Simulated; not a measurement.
# F4S4Er4, PBE: a self-consistent calculation at fixed positions

Program: an electronic-structure code (development build), plane waves with its own PAW datasets. The cell is strained, with displaced atoms. It was generated, and needn't be a real material.

## Input

Lengths are in Å, energies in eV and positions fractional. Keys for the starting density, mixing and convergence are left out.

```yaml
crystal:
  lattice:
    - [7.384914, -0.033908, 0.119407]
    - [-0.016954, 3.756014, 0.012421]
    - [3.801045, 0.005638, 6.734547]
  atoms:
    - { symbol: F, position: [0.368337, 0.262154, 0.027385] }
    - { symbol: F, position: [0.874827, 0.250169, 0.987008] }
    - { symbol: F, position: [0.1318, 0.759979, 0.989164] }
    - { symbol: F, position: [0.625922, 0.740175, 0.022958] }
    - { symbol: S, position: [0.285036, 0.246225, 0.656555] }
    - { symbol: S, position: [0.799003, 0.239877, 0.630968] }
    - { symbol: S, position: [0.185394, 0.775033, 0.360732] }
    - { symbol: S, position: [0.714972, 0.73876, 0.335411] }
    - { symbol: Er, position: [0.016038, 0.199986, 0.228887] }
    - { symbol: Er, position: [0.508001, 0.286482, 0.214802] }
    - { symbol: Er, position: [0.472874, 0.774647, 0.752533] }
    - { symbol: Er, position: [0.002856, 0.739547, 0.771819] }
kpoints:
  mp_grid: { grid: [3, 5, 3], shift: [0.5, 0.5, 0.5] }
magnetization:
  spin_polarized: false
scf:
  occupations: { method: fermi_dirac }
  lower_state_search: "off"
hamiltonian:
  pseudopotentials: { kind: paw }
  xc: pbe
basis:
  ecutwfc: 420
```

## Result

- Free energy: -55205.2328 eV per cell, -4600.4361 eV per atom (its zero depends on the PAW datasets)
- Energy extrapolated to zero smearing: -55204.1185 eV per cell
- Valence electrons: 140
- k-points at the start of the run: 23
- Spin: not polarised

Electrons near each atom are the smooth valence density's integral over a sphere (radii in Å: F 0.96, S 1.32, Er 1.40). The spheres may overlap, only waves up to 11 Å⁻¹ are summed, and the values aren't ionic charges.

| Atom | Electrons |
|---|---|
| F 1 | 6.76 |
| F 2 | 6.74 |
| F 3 | 6.77 |
| F 4 | 6.76 |
| S 5 | 5.54 |
| S 6 | 5.35 |
| S 7 | 5.44 |
| S 8 | 5.42 |
| Er 9 | 20.09 |
| Er 10 | 20.08 |
| Er 11 | 20.01 |
| Er 12 | 20.04 |

Long-wave Fourier components of the smooth valence density, as its integral over the cell times exp(-iG·r), in electrons:

| h k l | d, Å | Re | Im |
|---|---|---|---|
| 0 0 1 | 6.672 | 24.1 | -0.97 |
| 1 0 1 | 6.550 | 3.36 | 1.05 |
| 1 0 0 | 6.372 | 1.56 | -4.81 |
| 1 0 2 | 3.866 | 0.14 | 14.8 |
| 1 0 -1 | 3.756 | -3.16 | -2.00 |
| 0 1 0 | 3.756 | 3.01 | 0.94 |
| 2 0 1 | 3.691 | -1.62 | -0.87 |
| 0 0 2 | 3.336 | -40.6 | -8.05 |
| 0 1 1 | 3.283 | -50.6 | -2.35 |
| 2 0 2 | 3.275 | -50.4 | -5.17 |
| 1 -1 1 | 3.265 | 0.88 | -19.8 |
| 0 1 -1 | 3.263 | 48.4 | -2.81 |
| 1 -1 0 | 3.252 | 4.06 | -2.47 |
| 1 1 1 | 3.251 | 1.07 | -3.41 |

This state isn't known to be the ground state.
